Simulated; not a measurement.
# TmSi2Ni2, r2SCAN: a self-consistent calculation at fixed positions

Program: an electronic-structure code (development build), plane waves with its own PAW datasets. The cell is a known structure type with other elements put in, then strained and with its atoms displaced. It was generated, and needn't be a real material.

## Input

Lengths are in Å, energies in eV and positions fractional. Keys for the starting density, mixing and convergence are left out.

```yaml
crystal:
  lattice:
    - [-0.014024, 4.102566, -0.005469]
    - [4.031654, -0.014024, 0.04014]
    - [1.962941, 2.050522, -4.595116]
  atoms:
    - { symbol: Tm, position: [0.000457, 0.009083, 0.003034] }
    - { symbol: Si, position: [0.408759, 0.388115, 0.241872] }
    - { symbol: Si, position: [0.639318, 0.599375, 0.754053] }
    - { symbol: Ni, position: [0.740686, 0.22342, 0.496656] }
    - { symbol: Ni, position: [0.274177, 0.728735, 0.491943] }
kpoints:
  mp_grid: { grid: [5, 5, 4], shift: [0.0, 0.0, 0.0] }
magnetization:
  spin_polarized: false
scf:
  occupations: { method: fermi_dirac }
  lower_state_search: standard
hamiltonian:
  pseudopotentials: { kind: paw }
  xc: r2scan
basis:
  ecutwfc: 500
```

## Result

- Free energy: -25894.1673 eV per cell, -5178.8335 eV per atom (its zero depends on the PAW datasets)
- Energy extrapolated to zero smearing: -25893.9832 eV per cell
- Valence electrons: 67
- k-points at the start of the run: 51
- Spin: not polarised

Electrons near each atom are the smooth valence density's integral over a sphere (radii in Å: Tm 1.40, Si 1.40, Ni 1.38). The spheres may overlap, only waves up to 11 Å⁻¹ are summed, and the values aren't ionic charges.

| Atom | Electrons |
|---|---|
| Tm 1 | 20.88 |
| Si 2 | 3.85 |
| Si 3 | 3.72 |
| Ni 4 | 17.93 |
| Ni 5 | 17.94 |

Long-wave Fourier components of the smooth valence density, as the integral over the cell of the density times exp(-iG·r), in electrons:

| h k l | d, Å | Re | Im |
|---|---|---|---|
| 0 0 1 | 4.612 | -12.4 | -1.51 |
| 1 0 1 | 3.752 | 17.9 | -0.06 |
| 1 0 0 | 3.745 | 11.8 | 0.52 |
| 0 1 0 | 3.721 | 15.2 | -1.05 |
| 0 1 1 | 3.667 | 15.1 | -1.47 |
| 1 -1 0 | 2.885 | -8.93 | 5.71 |
| 1 1 1 | 2.865 | -9.17 | -5.14 |
| 0 1 -1 | 2.468 | 13.6 | -0.61 |
| 1 -1 1 | 2.464 | 38.0 | -3.45 |
| 1 0 2 | 2.463 | 12.6 | -0.71 |
| 1 0 -1 | 2.457 | 17.3 | -0.13 |
| 1 1 0 | 2.447 | 38.0 | 1.69 |
| 1 -1 -1 | 2.429 | 37.1 | -4.57 |
| 0 1 2 | 2.421 | 13.9 | -1.35 |

This state isn't known to be the ground state. Spin polarisation was switched off, and a magnetic state may lie much lower.
